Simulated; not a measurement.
# Cu2Mn4, PBEsol with spin-orbit coupling: a self-consistent calculation at fixed positions

Program: an electronic-structure code (development build), plane waves with its own PAW datasets. The cell is a known structure type with other elements put in, at an estimated volume. It was generated, and needn't be a real material.

## Input

Lengths are in Å, energies in eV and positions fractional. Keys for the starting density, mixing and convergence are left out.

```yaml
crystal:
  lattice:
    - [4.93487445, 0.0, 0.0]
    - [0.0, 4.93487445, 0.0]
    - [0.0, 0.0, 3.21131782]
  atoms:
    - { symbol: Cu, position: [0.0, 0.0, 0.0], spin: 1, spin_axis: [0.0, 0.0, 1.0] }
    - { symbol: Cu, position: [0.5, 0.5, 0.5], spin: -1, spin_axis: [0.0, 0.0, 1.0] }
    - { symbol: Mn, position: [0.303, 0.303, 0.0], spin: 4.5, spin_axis: [0.0, 0.0, 1.0] }
    - { symbol: Mn, position: [0.197, 0.803, 0.5], spin: -4.5, spin_axis: [0.0, 0.0, 1.0] }
    - { symbol: Mn, position: [0.697, 0.697, 0.0], spin: 4.5, spin_axis: [0.0, 0.0, 1.0] }
    - { symbol: Mn, position: [0.803, 0.197, 0.5], spin: -4.5, spin_axis: [0.0, 0.0, 1.0] }
kpoints:
  mp_grid: { grid: [4, 4, 6], shift: [0.5, 0.5, 0.5] }
magnetization:
  noncollinear: true
  spin_orbit: true
scf:
  occupations: { method: methfessel_paxton, width: 0.0426 }
hamiltonian:
  pseudopotentials: { kind: paw_fr }
  xc: pbesol
basis:
  ecutwfc: 420
```

## Result

- Free energy: -28643.9891 eV per cell, -4773.9982 eV per atom (its zero depends on the PAW datasets)
- Energy extrapolated to zero smearing: -28643.9891 eV per cell
- Valence electrons: 98
- k-points at the start of the run: 9
- Spin: spinor wavefunctions
- Total spin moment of the cell: about (0.0, 0.0, 0.0) μB

Electrons near each atom are the smooth valence density's integral over a sphere (radii in Å: Cu 1.40, Mn 1.40). The spheres may overlap, only waves up to 11 Å⁻¹ are summed, and the values aren't ionic charges. The spin moments are the program's own, under a smooth weight round each atom that overlaps its neighbours', so an atom can show some of a neighbour's spin and they needn't add up to the total.

| Atom | Electrons | Spin moment (x, y, z), μB |
|---|---|---|
| Cu 1 | 20.28 | 0.00, 0.00, -0.26 |
| Cu 2 | 20.28 | 0.00, 0.00, 0.26 |
| Mn 3 | 14.96 | 0.00, 0.00, 2.94 |
| Mn 4 | 14.96 | 0.00, 0.00, -2.94 |
| Mn 5 | 14.96 | 0.00, 0.00, 2.94 |
| Mn 6 | 14.96 | 0.00, 0.00, -2.94 |

Long-wave Fourier components of the smooth valence density, as its integral over the cell times exp(-iG·r), in electrons:

| h k l | d, Å | Re | Im |
|---|---|---|---|
| 1 1 0 | 3.490 | 35.8 | 0.00 |
| 1 -1 0 | 3.490 | 35.8 | 0.00 |
| 0 1 1 | 2.692 | 14.8 | 0.00 |
| 0 1 -1 | 2.692 | 14.8 | 0.00 |
| 1 0 1 | 2.692 | 14.8 | 0.00 |
| 1 0 -1 | 2.692 | 14.8 | 0.00 |
| 0 2 0 | 2.467 | -2.20 | 0.00 |
| 2 0 0 | 2.467 | -2.20 | 0.00 |
| 1 1 1 | 2.363 | -31.1 | 0.00 |
| 1 1 -1 | 2.363 | -31.1 | 0.00 |
| 1 -1 1 | 2.363 | 31.1 | 0.00 |
| 1 -1 -1 | 2.363 | 31.1 | 0.00 |
| 1 2 0 | 2.207 | 19.2 | 0.00 |
| 1 -2 0 | 2.207 | -19.2 | 0.00 |

This state isn't known to be the ground state.
